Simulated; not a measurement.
# FeSnRu2, r2SCAN: a self-consistent calculation at fixed positions

Program: an electronic-structure code (development build), plane waves with its own PAW datasets. The cell is disordered. It was generated, and needn't be a real material.

## Input

Lengths are in Å, energies in eV and positions fractional. Keys for the starting density, mixing and convergence are left out.

```yaml
crystal:
  lattice:
    - [3.739013, -0.556506, 0.525114]
    - [0.849416, 4.007621, -0.68559]
    - [0.029039, 0.644304, 4.0535]
  atoms:
    - { symbol: Fe, position: [0.50271, 0.239532, 0.950465] }
    - { symbol: Sn, position: [0.150765, 0.75126, 0.03916] }
    - { symbol: Ru, position: [0.024204, 0.397633, 0.550962] }
    - { symbol: Ru, position: [0.597406, 0.890525, 0.438633] }
kpoints:
  mp_grid: { grid: [5, 4, 5], shift: [0.5, 0.0, 0.5] }
magnetization:
  spin_polarized: false
scf:
  occupations: { method: fermi_dirac }
  lower_state_search: "off"
hamiltonian:
  pseudopotentials: { kind: paw }
  xc: r2scan
basis:
  ecutwfc: 500
```

## Result

- Free energy: -22302.4346 eV per cell, -5575.6086 eV per atom (its zero depends on the PAW datasets)
- Energy extrapolated to zero smearing: -22302.3336 eV per cell
- Valence electrons: 62
- k-points at the start of the run: 51
- Spin: not polarised

Electrons near each atom are the smooth valence density's integral over a sphere (radii in Å: Fe 1.40, Sn 1.40, Ru 1.40). The spheres may overlap, only waves up to 11 Å⁻¹ are summed, and the values aren't ionic charges.

| Atom | Electrons |
|---|---|
| Fe 1 | 15.88 |
| Sn 2 | 12.72 |
| Ru 3 | 15.17 |
| Ru 4 | 15.23 |

Long-wave Fourier components of the smooth valence density, as the integral over the cell of the density times exp(-iG·r), in electrons:

| h k l | d, Å | Re | Im |
|---|---|---|---|
| 0 1 0 | 4.150 | 0.61 | -2.58 |
| 0 0 1 | 4.074 | -0.18 | 0.82 |
| 1 0 0 | 3.786 | -5.21 | -2.81 |
| 1 0 1 | 2.957 | -7.08 | -8.62 |
| 0 1 -1 | 2.929 | -8.25 | 1.78 |
| 0 1 1 | 2.886 | 10.6 | -8.07 |
| 1 1 0 | 2.852 | -11.5 | 10.6 |
| 1 -1 0 | 2.745 | -15.6 | -0.42 |
| 1 0 -1 | 2.621 | -8.21 | -9.76 |
| 1 1 1 | 2.430 | 17.0 | 16.3 |
| 1 -1 1 | 2.386 | 4.10 | -24.6 |
| 1 1 -1 | 2.253 | 17.7 | 16.5 |
| 1 -1 -1 | 2.181 | -2.16 | -22.3 |
| 0 2 0 | 2.075 | -11.1 | 10.8 |

This state isn't known to be the ground state. Spin polarisation was switched off, and a magnetic state may lie much lower.
